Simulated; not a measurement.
# Si4Cu4Lu4, PBE: a self-consistent calculation at fixed positions

Program: an electronic-structure code (development build), plane waves with its own PAW datasets. The cell is strained, with displaced atoms. It was generated, and needn't be a real material.

## Input

Lengths are in Å, energies in eV and positions fractional. Keys for the starting density, mixing and convergence are left out.

```yaml
crystal:
  lattice:
    - [6.011469, 3.602584, -0.052616]
    - [-1.96775, 3.540104, -0.03425]
    - [-0.015653, -0.076452, 6.752678]
  atoms:
    - { symbol: Si, position: [0.159753, 0.473955, 0.738415] }
    - { symbol: Si, position: [0.666901, 0.998465, 0.728638] }
    - { symbol: Si, position: [0.346813, 0.020759, 0.237853] }
    - { symbol: Si, position: [0.790212, 0.489972, 0.245909] }
    - { symbol: Cu, position: [0.173866, 0.503017, 0.236029] }
    - { symbol: Cu, position: [0.65082, 0.993134, 0.240305] }
    - { symbol: Cu, position: [0.319536, 0.029769, 0.749825] }
    - { symbol: Cu, position: [0.83382, 0.492088, 0.749363] }
    - { symbol: Lu, position: [0.983461, 0.04214, 0.953801] }
    - { symbol: Lu, position: [0.489013, 0.504655, 0.987657] }
    - { symbol: Lu, position: [0.976136, 0.023026, 0.427527] }
    - { symbol: Lu, position: [0.474665, 0.542535, 0.491184] }
kpoints:
  mp_grid: { grid: [3, 5, 3], shift: [0.5, 0.5, 0.0] }
magnetization:
  spin_polarized: false
scf:
  occupations: { method: fermi_dirac }
  lower_state_search: "off"
hamiltonian:
  pseudopotentials: { kind: paw }
  xc: pbe
basis:
  ecutwfc: 420
```

## Result

- Free energy: -87978.2346 eV per cell, -7331.5196 eV per atom (its zero depends on the PAW datasets)
- Energy extrapolated to zero smearing: -87978.1710 eV per cell
- Valence electrons: 192
- k-points at the start of the run: 23
- Spin: not polarised

Electrons near each atom are the smooth valence density's integral over a sphere (radii in Å: Si 1.40, Cu 1.40, Lu 1.40). The spheres may overlap, only waves up to 11 Å⁻¹ are summed, and the values aren't ionic charges.

| Atom | Electrons |
|---|---|
| Si 1 | 3.88 |
| Si 2 | 3.63 |
| Si 3 | 3.87 |
| Si 4 | 3.79 |
| Cu 5 | 18.88 |
| Cu 6 | 19.28 |
| Cu 7 | 19.02 |
| Cu 8 | 19.04 |
| Lu 9 | 23.15 |
| Lu 10 | 23.05 |
| Lu 11 | 23.10 |
| Lu 12 | 23.10 |

Long-wave Fourier components of the smooth valence density, as the integral over the cell of the density times exp(-iG·r), in electrons:

| h k l | d, Å | Re | Im |
|---|---|---|---|
| 1 0 0 | 7.004 | -1.74 | -0.96 |
| 0 0 1 | 6.751 | 3.58 | -2.92 |
| 1 0 -1 | 4.897 | 0.74 | -0.34 |
| 1 0 1 | 4.825 | 1.71 | 1.14 |
| 0 1 0 | 4.048 | -0.47 | -5.84 |
| 1 1 0 | 3.555 | 38.6 | -4.72 |
| 2 0 0 | 3.502 | 37.3 | 15.3 |
| 0 1 -1 | 3.498 | -5.35 | -2.95 |
| 1 -1 0 | 3.456 | 39.8 | 20.2 |
| 0 1 1 | 3.446 | 4.67 | -10.2 |
| 0 0 2 | 3.376 | -3.85 | 24.0 |
| 1 1 -1 | 3.175 | -46.9 | 4.04 |
| 2 0 -1 | 3.128 | 46.2 | -0.66 |
| 1 1 1 | 3.117 | 46.4 | -1.11 |

This state isn't known to be the ground state.
